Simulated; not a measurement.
# HfLi2F6, r2SCAN: a self-consistent calculation at fixed positions

Program: an electronic-structure code (development build), plane waves with its own PAW datasets. The cell matches entry 4331655 of the Crystallography Open Database, at 0.991 times its volume per atom.

## Input

Lengths are in Å, energies in eV and positions fractional. Keys for the starting density, mixing and convergence are left out.

```yaml
crystal:
  lattice:
    - [4.95960857, 0.0, 0.0]
    - [-2.47980428, 4.29514384, 0.0]
    - [0.0, 0.0, 4.63071597]
  atoms:
    - { symbol: Hf, position: [0.0, 0.0, 0.0] }
    - { symbol: Li, position: [0.3333, 0.6667, 0.5] }
    - { symbol: Li, position: [0.6667, 0.3333, 0.5] }
    - { symbol: F, position: [0.0, 0.3278, 0.2554] }
    - { symbol: F, position: [0.6722, 0.6722, 0.2554] }
    - { symbol: F, position: [0.3278, 0.0, 0.2554] }
    - { symbol: F, position: [0.6722, 0.0, 0.7446] }
    - { symbol: F, position: [0.3278, 0.3278, 0.7446] }
    - { symbol: F, position: [0.0, 0.6722, 0.7446] }
kpoints:
  mp_grid: { grid: [4, 4, 4], shift: [0.0, 0.0, 0.0] }
magnetization:
  spin_polarized: false
scf:
  occupations: { method: fermi_dirac }
  lower_state_search: "off"
hamiltonian:
  pseudopotentials: { kind: paw }
  xc: r2scan
basis:
  ecutwfc: 500
```

## Result

- Free energy: -21017.8698 eV per cell, -2335.3189 eV per atom (its zero depends on the PAW datasets)
- Energy extrapolated to zero smearing: -21017.8698 eV per cell
- Valence electrons: 74
- k-points at the start of the run: 24
- Spin: not polarised

Electrons near each atom are the smooth valence density's integral over a sphere (radii in Å: Hf 1.40, Li 1.40, F 0.96). The spheres may overlap, only waves up to 11 Å⁻¹ are summed, and the values aren't ionic charges.

| Atom | Electrons |
|---|---|
| Hf 1 | 24.39 |
| Li 2 | 3.47 |
| Li 3 | 3.47 |
| F 4 | 6.79 |
| F 5 | 6.79 |
| F 6 | 6.79 |
| F 7 | 6.79 |
| F 8 | 6.79 |
| F 9 | 6.79 |

Long-wave Fourier components of the smooth valence density, as its integral over the cell times exp(-iG·r), in electrons:

| h k l | d, Å | Re | Im |
|---|---|---|---|
| 0 0 1 | 4.631 | 15.3 | 0.00 |
| 1 -1 0 | 4.295 | 19.1 | 0.00 |
| 0 1 0 | 4.295 | 19.1 | 0.00 |
| 1 0 0 | 4.295 | 19.1 | 0.00 |
| 1 -1 1 | 3.149 | 19.6 | 0.00 |
| 1 -1 -1 | 3.149 | 19.6 | 0.00 |
| 0 1 1 | 3.149 | 19.6 | 0.00 |
| 0 1 -1 | 3.149 | 19.6 | 0.00 |
| 1 0 1 | 3.149 | 19.6 | 0.00 |
| 1 0 -1 | 3.149 | 19.6 | 0.00 |
| 1 -2 0 | 2.480 | 3.82 | 0.00 |
| 2 -1 0 | 2.480 | 3.82 | 0.00 |
| 1 1 0 | 2.480 | 3.82 | 0.00 |
| 0 0 2 | 2.315 | -10.3 | 0.00 |

This state isn't known to be the ground state.
